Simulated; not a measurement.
# Se4Tl2Ga2, a composed functional: a self-consistent calculation at fixed positions

Program: an electronic-structure code (development build), plane waves with its own PAW datasets. The cell is a known structure type with other elements put in, at an estimated volume. It was generated, and needn't be a real material.

## Input

Lengths are in Å, energies in eV and positions fractional. Keys for the starting density, mixing and convergence are left out.

```yaml
crystal:
  lattice:
    - [3.251965, 5.632564, 0.0]
    - [-3.251965, 5.632564, 0.0]
    - [-3.251965, 1.877517, 5.588602]
  atoms:
    - { symbol: Se, position: [0.5, 0.5, 0.0] }
    - { symbol: Se, position: [0.0, 0.5, 0.0] }
    - { symbol: Se, position: [0.5, 0.0, 0.0] }
    - { symbol: Se, position: [0.5, 0.0, 0.5] }
    - { symbol: Tl, position: [0.123, 0.754, 0.369] }
    - { symbol: Tl, position: [0.877, 0.246, 0.631] }
    - { symbol: Ga, position: [0.381, 0.238, 0.143] }
    - { symbol: Ga, position: [0.619, 0.762, 0.857] }
kpoints:
  mp_grid: { grid: [2, 2, 2], shift: [0, 0, 0] }
magnetization:
  spin_polarized: false
scf:
  occupations: { method: fermi_dirac, width: 0.0172 }
hamiltonian:
  pseudopotentials: { kind: paw }
  xc: { exchange: pbe, correlation: pbe, exx: { coeff: 0.377 } }
basis:
  ecutwfc: 420
```

## Result

The hybrid ran on the mesh above. Its free energy and density were then corrected to a 4×4×3 mesh, by adding the change that a PBE run showed between the two meshes.

- Free energy: -52335.7036 eV per cell, -6541.9630 eV per atom (its zero depends on the PAW datasets)
- Valence electrons: 116
- k-points at the start of the run: 4
- Spin: not polarised

Electrons near each atom are the smooth valence density's integral over a sphere (radii in Å: Se 1.40, Tl 1.40, Ga 1.40). The spheres may overlap, only waves up to 11 Å⁻¹ are summed, and the values aren't ionic charges.

| Atom | Electrons |
|---|---|
| Se 1 | 15.78 |
| Se 2 | 15.78 |
| Se 3 | 15.79 |
| Se 4 | 15.87 |
| Tl 5 | 11.03 |
| Tl 6 | 11.03 |
| Ga 7 | 13.92 |
| Ga 8 | 13.92 |

Long-wave Fourier components of the smooth valence density, as its integral over the cell times exp(-iG·r), in electrons:

| h k l | d, Å | Re | Im |
|---|---|---|---|
| 0 0 1 | 5.589 | 28.6 | 0.00 |
| 0 1 1 | 5.339 | -30.0 | 0.00 |
| 1 0 0 | 5.339 | -30.0 | 0.00 |
| 1 1 0 | 5.339 | -30.0 | 0.00 |
| 1 0 -1 | 4.675 | 2.05 | 0.00 |
| 0 1 0 | 4.675 | 2.05 | 0.00 |
| 1 1 1 | 4.675 | 2.05 | 0.00 |
| 0 1 2 | 3.363 | -34.0 | 0.00 |
| 1 1 -1 | 3.363 | -34.0 | 0.00 |
| 1 0 1 | 3.363 | -34.0 | 0.00 |
| 1 2 1 | 3.252 | 33.6 | 0.00 |
| 1 -1 -1 | 3.252 | 33.6 | 0.00 |
| 2 1 0 | 3.252 | 33.6 | 0.00 |
| 1 0 -2 | 2.881 | -16.8 | 0.00 |

This state isn't known to be the ground state.
